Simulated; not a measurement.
# Lu4In4Rh4, a composed functional: a self-consistent calculation at fixed positions

Program: an electronic-structure code (development build), plane waves with its own PAW datasets. The cell matches entry 1534746 of the Crystallography Open Database, at 0.972 times its volume per atom.

## Input

Lengths are in Å, energies in eV and positions fractional. Keys for the starting density, mixing and convergence are left out.

```yaml
crystal:
  lattice:
    - [6.83789, 0.0, 0.0]
    - [0.0, 4.092234, 0.0]
    - [0.0, 0.0, 8.401996]
  atoms:
    - { symbol: Lu, position: [0.03837, 0.25, 0.82488] }
    - { symbol: Lu, position: [0.46163, 0.75, 0.32488] }
    - { symbol: Lu, position: [0.53837, 0.25, 0.67512] }
    - { symbol: Lu, position: [0.96163, 0.75, 0.17512] }
    - { symbol: In, position: [0.14215, 0.25, 0.44103] }
    - { symbol: In, position: [0.35785, 0.75, 0.94103] }
    - { symbol: In, position: [0.64215, 0.25, 0.05897] }
    - { symbol: In, position: [0.85785, 0.75, 0.55897] }
    - { symbol: Rh, position: [0.74589, 0.25, 0.36541] }
    - { symbol: Rh, position: [0.75411, 0.75, 0.86541] }
    - { symbol: Rh, position: [0.24589, 0.25, 0.13459] }
    - { symbol: Rh, position: [0.25411, 0.75, 0.63459] }
kpoints:
  mp_grid: { grid: [3, 5, 2], shift: [0.5, 0.5, 0.5] }
magnetization:
  spin_polarized: false
scf:
  occupations: { method: fermi_dirac, width: 0.1495 }
  lower_state_search: "off"
hamiltonian:
  pseudopotentials: { kind: paw }
  xc: { exchange: r2scan, correlation: pbesol }
basis:
  ecutwfc: 500
```

## Result

- Free energy: -107207.2227 eV per cell, -8933.9352 eV per atom (its zero depends on the PAW datasets)
- Energy extrapolated to zero smearing: -107207.0367 eV per cell
- Valence electrons: 220
- k-points at the start of the run: 6
- Spin: not polarised

Electrons near each atom are the smooth valence density's integral over a sphere (radii in Å: Lu 1.40, In 1.40, Rh 1.40). The spheres may overlap, only waves up to 11 Å⁻¹ are summed, and the values aren't ionic charges.

| Atom | Electrons |
|---|---|
| Lu 1 | 22.91 |
| Lu 2 | 22.91 |
| Lu 3 | 22.91 |
| Lu 4 | 22.91 |
| In 5 | 11.73 |
| In 6 | 11.73 |
| In 7 | 11.73 |
| In 8 | 11.73 |
| Rh 9 | 16.47 |
| Rh 10 | 16.47 |
| Rh 11 | 16.47 |
| Rh 12 | 16.47 |

Long-wave Fourier components of the smooth valence density, as its integral over the cell times exp(-iG·r), in electrons:

| h k l | d, Å | Re | Im |
|---|---|---|---|
| 1 0 1 | 5.303 | 14.3 | 0.00 |
| 1 0 -1 | 5.303 | 14.3 | 0.00 |
| 0 0 2 | 4.201 | -25.6 | 0.00 |
| 0 1 1 | 3.679 | 17.7 | 0.00 |
| 0 1 -1 | 3.679 | -17.7 | 0.00 |
| 1 0 2 | 3.579 | -16.0 | 0.00 |
| 1 0 -2 | 3.579 | 16.0 | 0.00 |
| 2 0 0 | 3.419 | 10.2 | 0.00 |
| 1 1 1 | 3.240 | -14.7 | 0.00 |
| 1 1 -1 | 3.240 | -14.7 | 0.00 |
| 1 -1 1 | 3.240 | 14.7 | 0.00 |
| 1 -1 -1 | 3.240 | 14.7 | 0.00 |
| 2 0 1 | 3.167 | 16.2 | 0.00 |
| 2 0 -1 | 3.167 | -16.2 | 0.00 |

This state isn't known to be the ground state.
